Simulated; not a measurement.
# Ge8Ho4Pt4, PBE: a self-consistent calculation at fixed positions

Program: an electronic-structure code (development build), plane waves with its own PAW datasets. The cell is disordered. It was generated, and needn't be a real material.

## Input

Lengths are in Å, energies in eV and positions fractional. Keys for the starting density, mixing and convergence are left out.

```yaml
crystal:
  lattice:
    - [8.053719, -0.09695, -0.919359]
    - [0.10902, 6.76446, -0.422441]
    - [0.546923, 0.32434, 6.421855]
  atoms:
    - { symbol: Ge, position: [0.736791, 0.466985, 0.214492] }
    - { symbol: Ge, position: [0.383934, 0.204159, 0.310762] }
    - { symbol: Ge, position: [0.24259, 0.320078, 0.996561] }
    - { symbol: Ge, position: [0.56337, 0.853728, 0.668906] }
    - { symbol: Ge, position: [0.276493, 0.727959, 0.611378] }
    - { symbol: Ge, position: [0.050713, 0.538239, 0.192192] }
    - { symbol: Ho, position: [0.407183, 0.664501, 0.190198] }
    - { symbol: Ho, position: [0.584155, 0.407194, 0.631698] }
    - { symbol: Ho, position: [0.915557, 0.950851, 0.641964] }
    - { symbol: Ho, position: [0.9993, 0.459057, 0.686018] }
    - { symbol: Pt, position: [0.646087, 0.995463, 0.310553] }
    - { symbol: Pt, position: [0.064577, 0.170714, 0.288674] }
    - { symbol: Pt, position: [0.258594, 0.122493, 0.656722] }
    - { symbol: Pt, position: [0.894046, 0.852127, 0.093527] }
    - { symbol: Ge, position: [0.74209, 0.174044, 0.971864] }
    - { symbol: Ge, position: [0.453245, 0.042699, 0.973027] }
kpoints:
  mp_grid: { grid: [3, 3, 3], shift: [0.0, 0.5, 0.5] }
magnetization:
  spin_polarized: false
scf:
  occupations: { method: fermi_dirac }
  lower_state_search: "off"
hamiltonian:
  pseudopotentials: { kind: paw }
  xc: pbe
basis:
  ecutwfc: 420
```

## Result

- Free energy: -129724.6147 eV per cell, -8107.7884 eV per atom (its zero depends on the PAW datasets)
- Energy extrapolated to zero smearing: -129723.2096 eV per cell
- Valence electrons: 268
- k-points at the start of the run: 14
- Spin: not polarised

Electrons near each atom are the smooth valence density's integral over a sphere (radii in Å: Ge 1.40, Ho 1.40, Pt 1.40). The spheres may overlap, only waves up to 11 Å⁻¹ are summed, and the values aren't ionic charges.

| Atom | Electrons |
|---|---|
| Ge 1 | 12.85 |
| Ge 2 | 13.20 |
| Ge 3 | 13.25 |
| Ge 4 | 12.99 |
| Ge 5 | 12.87 |
| Ge 6 | 13.04 |
| Ho 7 | 18.97 |
| Ho 8 | 18.94 |
| Ho 9 | 18.95 |
| Ho 10 | 18.93 |
| Pt 11 | 17.06 |
| Pt 12 | 16.95 |
| Pt 13 | 17.09 |
| Pt 14 | 16.94 |
| Ge 15 | 13.10 |
| Ge 16 | 13.25 |

Long-wave Fourier components of the smooth valence density, as its integral over the cell times exp(-iG·r), in electrons:

| h k l | d, Å | Re | Im |
|---|---|---|---|
| 1 0 0 | 8.103 | -4.63 | -2.14 |
| 0 1 0 | 6.778 | 17.1 | -20.6 |
| 0 0 1 | 6.450 | -5.76 | -10.1 |
| 1 1 0 | 5.227 | -19.5 | 8.72 |
| 1 -1 0 | 5.171 | 1.16 | 14.0 |
| 1 0 -1 | 5.120 | -1.87 | 1.51 |
| 1 0 1 | 4.976 | 5.15 | 9.19 |
| 0 1 -1 | 4.696 | -1.58 | -9.95 |
| 0 1 1 | 4.649 | -1.35 | 1.24 |
| 1 1 -1 | 4.115 | -16.7 | 12.9 |
| 1 -1 -1 | 4.056 | -21.4 | 10.2 |
| 2 0 0 | 4.051 | 17.0 | 8.69 |
| 1 -1 1 | 4.013 | 4.43 | 1.82 |
| 1 1 1 | 4.009 | -9.17 | 20.5 |

This state isn't known to be the ground state.
